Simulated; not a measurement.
# Lu2Al2O6, r2SCAN: a self-consistent calculation at fixed positions

Program: an electronic-structure code (development build), plane waves with its own PAW datasets. The cell is a known structure type with other elements put in, then strained and with its atoms displaced. It was generated, and needn't be a real material.

## Input

Lengths are in Å, energies in eV and positions fractional. Keys for the starting density, mixing and convergence are left out.

```yaml
crystal:
  lattice:
    - [1.785318, 3.062451, -0.008845]
    - [-1.780946, 3.059927, -0.008305]
    - [-0.001542, -0.028306, 10.209075]
  atoms:
    - { symbol: Lu, position: [0.013416, 0.00558, 0.003306] }
    - { symbol: Lu, position: [0.989617, 0.009903, 0.499201] }
    - { symbol: Al, position: [0.333372, 0.324115, 0.250545] }
    - { symbol: Al, position: [0.677251, 0.654506, 0.747236] }
    - { symbol: O, position: [0.00591, 0.011997, 0.243037] }
    - { symbol: O, position: [0.9974, 0.012371, 0.752386] }
    - { symbol: O, position: [0.333546, 0.316575, 0.078132] }
    - { symbol: O, position: [0.664635, 0.661566, 0.57674] }
    - { symbol: O, position: [0.322997, 0.340919, 0.424777] }
    - { symbol: O, position: [0.68485, 0.658415, 0.920116] }
kpoints:
  mp_grid: { grid: [6, 6, 2], shift: [0.0, 0.0, 0.5] }
magnetization:
  spin_polarized: false
scf:
  occupations: { method: fermi_dirac }
  lower_state_search: "off"
hamiltonian:
  pseudopotentials: { kind: paw }
  xc: r2scan
basis:
  ecutwfc: 500
```

## Result

- Free energy: -33998.2856 eV per cell, -3399.8286 eV per atom (its zero depends on the PAW datasets)
- Energy extrapolated to zero smearing: -33998.2856 eV per cell
- Valence electrons: 92
- k-points at the start of the run: 36
- Spin: not polarised

Electrons near each atom are the smooth valence density's integral over a sphere (radii in Å: Lu 1.40, Al 1.40, O 0.95). The spheres may overlap, only waves up to 11 Å⁻¹ are summed, and the values aren't ionic charges.

| Atom | Electrons |
|---|---|
| Lu 1 | 23.25 |
| Lu 2 | 23.24 |
| Al 3 | 3.54 |
| Al 4 | 3.62 |
| O 5 | 5.77 |
| O 6 | 5.76 |
| O 7 | 5.94 |
| O 8 | 5.94 |
| O 9 | 5.92 |
| O 10 | 5.91 |

Long-wave Fourier components of the smooth valence density, as the integral over the cell of the density times exp(-iG·r), in electrons:

| h k l | d, Å | Re | Im |
|---|---|---|---|
| 0 0 1 | 10.209 | 0.21 | -0.48 |
| 0 0 2 | 5.104 | 41.2 | -1.02 |
| 0 0 3 | 3.403 | -1.42 | -1.44 |
| 1 0 0 | 3.083 | 35.1 | -0.34 |
| 0 1 0 | 3.080 | 34.3 | -2.77 |
| 1 1 0 | 3.061 | 33.6 | -3.12 |
| 1 0 -1 | 2.954 | 9.19 | -1.84 |
| 0 1 -1 | 2.950 | 8.99 | 0.90 |
| 1 0 1 | 2.949 | -8.19 | -2.58 |
| 0 1 1 | 2.946 | -7.37 | -0.71 |
| 1 1 -1 | 2.937 | -8.22 | -1.81 |
| 1 1 1 | 2.928 | 7.23 | -2.30 |
| 1 0 -2 | 2.643 | 19.6 | -0.17 |
| 0 1 -2 | 2.640 | 19.3 | 0.14 |

This state isn't known to be the ground state.
